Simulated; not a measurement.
# Pd2Ga, a composed functional: a self-consistent calculation at fixed positions

Program: an electronic-structure code (development build), plane waves with its own PAW datasets. The cell is a known structure type with other elements put in, at an estimated volume. It was generated, and needn't be a real material.

## Input

Lengths are in Å, energies in eV and positions fractional. Keys for the starting density, mixing and convergence are left out.

```yaml
crystal:
  lattice:
    - [0.0, 3.99616183, 0.0]
    - [3.99616183, 0.0, 0.0]
    - [1.99808091, 1.99808091, -3.01787183]
  atoms:
    - { symbol: Pd, position: [0.75, 0.25, 0.5], spin: 1.0 }
    - { symbol: Pd, position: [0.25, 0.75, 0.5], spin: 1.0 }
    - { symbol: Ga, position: [0.0, 0.0, 0.0] }
kpoints:
  mp_grid: { grid: [3, 3, 4], shift: [0, 0, 0] }
magnetization:
  spin_polarized: true
scf:
  occupations: { method: fermi_dirac }
hamiltonian:
  pseudopotentials: { kind: paw }
  xc:
    exchange: hjs_pbesol
    correlation: pbesol
    exx: { coeff: 0.173, omega: 0.154 }
basis:
  ecutwfc: 420
```

## Result

The hybrid ran on the mesh above. Its free energy and density were then corrected to a 5×5×6 mesh, by adding the change that a PBEsol run showed between the two meshes.

- Free energy: -17594.9017 eV per cell, -5864.9672 eV per atom (its zero depends on the PAW datasets)
- Valence electrons: 49
- k-points at the start of the run: 14
- Spin: collinear, with every site's spin moment under 0.01 μB

Electrons near each atom are the smooth valence density's integral over a sphere (radii in Å: Pd 1.40, Ga 1.40). The spheres may overlap, only waves up to 11 Å⁻¹ are summed, and the values aren't ionic charges.

| Atom | Electrons |
|---|---|
| Pd 1 | 17.46 |
| Pd 2 | 17.46 |
| Ga 3 | 12.53 |

Long-wave Fourier components of the smooth valence density, as the integral over the cell of the density times exp(-iG·r), in electrons:

| h k l | d, Å | Re | Im |
|---|---|---|---|
| 0 1 0 | 3.332 | 9.52 | 0.00 |
| 0 1 1 | 3.332 | 9.52 | 0.00 |
| 1 0 0 | 3.332 | 9.52 | 0.00 |
| 1 0 1 | 3.332 | 9.52 | 0.00 |
| 0 0 1 | 3.018 | -14.3 | 0.00 |
| 1 1 1 | 2.826 | -13.3 | 0.00 |
| 1 -1 0 | 2.826 | -13.4 | 0.00 |
| 1 1 2 | 2.063 | 22.6 | 0.00 |
| 1 1 0 | 2.063 | 22.6 | 0.00 |
| 1 -1 1 | 2.063 | 22.6 | 0.00 |
| 1 -1 -1 | 2.063 | 22.6 | 0.00 |
| 0 2 1 | 1.998 | 21.7 | 0.00 |
| 2 0 1 | 1.998 | 21.7 | 0.00 |
| 0 1 2 | 1.797 | 6.29 | 0.00 |

This state isn't known to be the ground state.
